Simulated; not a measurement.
# K2V2F6, BLYP: a self-consistent calculation at fixed positions

Program: an electronic-structure code (development build), plane waves with its own PAW datasets. The cell is a known structure type with other elements put in, at an estimated volume. It was generated, and needn't be a real material.

## Input

Lengths are in Å, energies in eV and positions fractional. Keys for the starting density, mixing and convergence are left out.

```yaml
crystal:
  lattice:
    - [7.95342235, 0.0, 0.0]
    - [0.0, 3.97671118, 0.0]
    - [0.0, 0.0, 3.97671118]
  atoms:
    - { symbol: K, position: [0.25, 0.5, 0.5] }
    - { symbol: K, position: [0.75, 0.5, 0.5] }
    - { symbol: V, position: [0.0, 0.0, 0.0] }
    - { symbol: V, position: [0.5, 0.0, 0.0] }
    - { symbol: F, position: [0.25, 0.0, 0.0] }
    - { symbol: F, position: [0.75, 0.0, 0.0] }
    - { symbol: F, position: [0.0, 0.5, 0.0] }
    - { symbol: F, position: [0.5, 0.5, 0.0] }
    - { symbol: F, position: [0.0, 0.0, 0.5] }
    - { symbol: F, position: [0.5, 0.0, 0.5] }
  symmetry: { detect: false, time_reversal: true }
kpoints:
  mp_grid: { grid: [3, 5, 5], shift: [0.5, 0.5, 0.5] }
magnetization:
  spin_polarized: true
scf:
  occupations: { method: fermi_dirac }
  lower_state_search: "off"
hamiltonian:
  pseudopotentials: { kind: paw }
  xc: blyp
basis:
  ecutwfc: 420
```

## Result

- Free energy: -13799.8365 eV per cell, -1379.9837 eV per atom (its zero depends on the PAW datasets)
- Energy extrapolated to zero smearing: -13799.8361 eV per cell
- Valence electrons: 86
- k-points at the start of the run: 38
- Spin: collinear
- Total spin moment of the cell: about 0.0 μB

Electrons near each atom are the smooth valence density's integral over a sphere (radii in Å: K 1.40, V 1.40, F 0.96). The spheres may overlap, only waves up to 11 Å⁻¹ are summed, and the values aren't ionic charges. The spin moments are the program's own, from other spheres that don't overlap.

| Atom | Electrons | Spin moment, μB |
|---|---|---|
| K 1 | 7.88 | 0.00 |
| K 2 | 7.88 | 0.00 |
| V 3 | 12.88 | -2.12 |
| V 4 | 12.88 | 2.12 |
| F 5 | 6.78 | 0.00 |
| F 6 | 6.78 | 0.00 |
| F 7 | 6.79 | -0.05 |
| F 8 | 6.79 | 0.05 |
| F 9 | 6.79 | -0.05 |
| F 10 | 6.79 | 0.05 |

Long-wave Fourier components of the smooth valence density, as its integral over the cell times exp(-iG·r), in electrons:

| h k l | d, Å | Re | Im |
|---|---|---|---|
| 0 0 1 | 3.977 | 19.6 | 0.00 |
| 0 1 0 | 3.977 | 19.6 | 0.00 |
| 2 0 0 | 3.977 | 19.6 | 0.00 |
| 0 1 1 | 2.812 | 15.0 | 0.00 |
| 0 1 -1 | 2.812 | 15.0 | 0.00 |
| 2 0 1 | 2.812 | 15.0 | 0.00 |
| 2 0 -1 | 2.812 | 15.0 | 0.00 |
| 2 1 0 | 2.812 | 15.0 | 0.00 |
| 2 -1 0 | 2.812 | 15.0 | 0.00 |
| 2 1 1 | 2.296 | -21.3 | 0.00 |
| 2 1 -1 | 2.296 | -21.3 | 0.00 |
| 2 -1 1 | 2.296 | -21.3 | 0.00 |
| 2 -1 -1 | 2.296 | -21.3 | 0.00 |
| 0 0 2 | 1.988 | 41.3 | 0.00 |

This state isn't known to be the ground state.
